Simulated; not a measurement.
# NClH4, B3LYP5: a self-consistent calculation at fixed positions

Program: an electronic-structure code (development build), plane waves with its own PAW datasets. The cell is a known structure type with other elements put in, then strained and with its atoms displaced. It was generated, and needn't be a real material.

## Input

Lengths are in Å, energies in eV and positions fractional. Keys for the starting density, mixing and convergence are left out.

```yaml
crystal:
  lattice:
    - [3.880262, 0.029566, 0.034187]
    - [0.029566, 3.927626, 0.012093]
    - [0.034187, 0.012093, 4.029073]
  atoms:
    - { symbol: "N", position: [0.998697, 0.966185, 0.999539] }
    - { symbol: Cl, position: [0.518778, 0.491023, 0.501036] }
    - { symbol: H, position: [0.151232, 0.168571, 0.128394] }
    - { symbol: H, position: [0.137775, 0.8733, 0.839663] }
    - { symbol: H, position: [0.849489, 0.855798, 0.136768] }
    - { symbol: H, position: [0.841795, 0.164147, 0.833246] }
kpoints:
  mp_grid: { grid: [3, 3, 3], shift: [0, 0, 0] }
magnetization:
  spin_polarized: false
scf:
  occupations: { method: fermi_dirac }
hamiltonian:
  pseudopotentials: { kind: paw }
  xc: b3lyp5
basis:
  ecutwfc: 420
```

## Result

The hybrid ran on the mesh above. Its free energy and density were then corrected to a 5×5×5 mesh, by adding the change that a BLYP run showed between the two meshes.

- Free energy: -1533.8022 eV per cell, -255.6337 eV per atom (its zero depends on the PAW datasets)
- Valence electrons: 16
- k-points at the start of the run: 14
- Spin: not polarised

Electrons near each atom are the smooth valence density's integral over a sphere (radii in Å: N 1.02, Cl 1.28, H 0.66). The spheres may overlap, only waves up to 11 Å⁻¹ are summed, and the values aren't ionic charges.

| Atom | Electrons |
|---|---|
| N 1 | 5.67 |
| Cl 2 | 6.22 |
| H 3 | 0.75 |
| H 4 | 1.18 |
| H 5 | 1.17 |
| H 6 | 0.68 |

Long-wave Fourier components of the smooth valence density, as its integral over the cell times exp(-iG·r), in electrons:

| h k l | d, Å | Re | Im |
|---|---|---|---|
| 0 0 1 | 4.029 | 0.70 | 0.20 |
| 0 1 0 | 3.927 | 0.63 | 0.44 |
| 1 0 0 | 3.880 | 0.78 | 0.65 |
| 0 1 1 | 2.820 | 7.24 | 0.93 |
| 1 0 1 | 2.819 | 7.24 | -0.29 |
| 0 1 -1 | 2.804 | 7.10 | 0.72 |
| 1 1 0 | 2.781 | 7.03 | 0.50 |
| 1 0 -1 | 2.771 | 7.11 | -0.42 |
| 1 -1 0 | 2.739 | 6.93 | -1.18 |
| 1 1 1 | 2.307 | 0.88 | 1.61 |
| 1 -1 1 | 2.274 | 1.12 | -0.90 |
| 1 1 -1 | 2.271 | 0.82 | -0.22 |
| 1 -1 -1 | 2.257 | 1.03 | 0.53 |
| 0 0 2 | 2.014 | 3.30 | -0.05 |

This state isn't known to be the ground state.
